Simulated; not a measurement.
# Sc6Te6, a composed functional: a self-consistent calculation at fixed positions

Program: an electronic-structure code (development build), plane waves with its own PAW datasets. The cell is a slab in vacuum. It was generated, and needn't be a real material.

## Input

Lengths are in Å, energies in eV and positions fractional. Keys for the starting density, mixing and convergence are left out.

```yaml
crystal:
  lattice:
    - [6.753803, 0.0, 0.0]
    - [-1.3e-05, -4.129317, 0.0]
    - [0.0, 0.0, 26.55699708]
  atoms:
    - { symbol: Sc, position: [0.999733, 0.931934, 0.32006631] }
    - { symbol: Sc, position: [0.989387, 0.389069, 0.46109868] }
    - { symbol: Sc, position: [0.000544, 0.916912, 0.58680353] }
    - { symbol: Sc, position: [0.505703, 0.961359, 0.32561721] }
    - { symbol: Sc, position: [0.512323, 0.41029, 0.45477403] }
    - { symbol: Sc, position: [0.493536, 0.93676, 0.5898778] }
    - { symbol: Te, position: [0.259815, 0.414443, 0.36566879] }
    - { symbol: Te, position: [0.245468, 0.911591, 0.49373791] }
    - { symbol: Te, position: [0.264309, 0.409825, 0.6347894] }
    - { symbol: Te, position: [0.743843, 0.943933, 0.41452483] }
    - { symbol: Te, position: [0.776552, 0.395803, 0.54315733] }
    - { symbol: Te, position: [0.725378, 0.924514, 0.67993369] }
kpoints:
  mp_grid: { grid: [3, 4, 1], shift: [0.5, 0.0, 0.0] }
magnetization:
  spin_polarized: false
scf:
  occupations: { method: fermi_dirac }
  lower_state_search: "off"
hamiltonian:
  pseudopotentials: { kind: paw }
  xc:
    exchange: { pbe: { weight: 1.0, kappa: 0.728, mu: 0.1902 } }
    correlation: { pbe: { weight: 1.0, beta: 0.0644 } }
efield:
  axis: 3
  dipole_correction: true
  amplitude: -0.236
basis:
  ecutwfc: 420
```

## Result

- Free energy: -54491.8427 eV per cell, -4540.9869 eV per atom (its zero depends on the PAW datasets)
- Energy extrapolated to zero smearing: -54491.6504 eV per cell
- Valence electrons: 162
- k-points at the start of the run: 7
- Spin: not polarised

Electrons near each atom are the smooth valence density's integral over a sphere (radii in Å: Sc 1.40, Te 1.40). The spheres may overlap, only waves up to 11 Å⁻¹ are summed, and the values aren't ionic charges.

| Atom | Electrons |
|---|---|
| Sc 1 | 9.36 |
| Sc 2 | 9.73 |
| Sc 3 | 9.52 |
| Sc 4 | 9.47 |
| Sc 5 | 9.66 |
| Sc 6 | 9.53 |
| Te 7 | 14.27 |
| Te 8 | 14.31 |
| Te 9 | 14.18 |
| Te 10 | 14.33 |
| Te 11 | 14.37 |
| Te 12 | 14.01 |

Long-wave Fourier components of the smooth valence density, as its integral over the cell times exp(-iG·r), in electrons:

| h k l | d, Å | Re | Im |
|---|---|---|---|
| 0 0 1 | 26.557 | -122 | -3.74 |
| 0 0 2 | 13.278 | 37.2 | 3.39 |
| 0 0 3 | 8.852 | 22.1 | -0.09 |
| 1 0 0 | 6.754 | -2.12 | 1.16 |
| 0 0 4 | 6.639 | -24.5 | -1.25 |
| 1 0 1 | 6.545 | -8.45 | -1.14 |
| 1 0 -1 | 6.545 | 8.93 | 1.42 |
| 1 0 2 | 6.020 | 9.08 | -0.74 |
| 1 0 -2 | 6.020 | -1.27 | 0.23 |
| 1 0 3 | 5.370 | -0.52 | -0.80 |
| 1 0 -3 | 5.370 | -13.6 | -8.93 |
| 0 0 5 | 5.311 | -3.36 | -2.46 |
| 1 0 4 | 4.735 | -4.08 | 3.73 |
| 1 0 -4 | 4.735 | 17.5 | 14.9 |

This state isn't known to be the ground state.
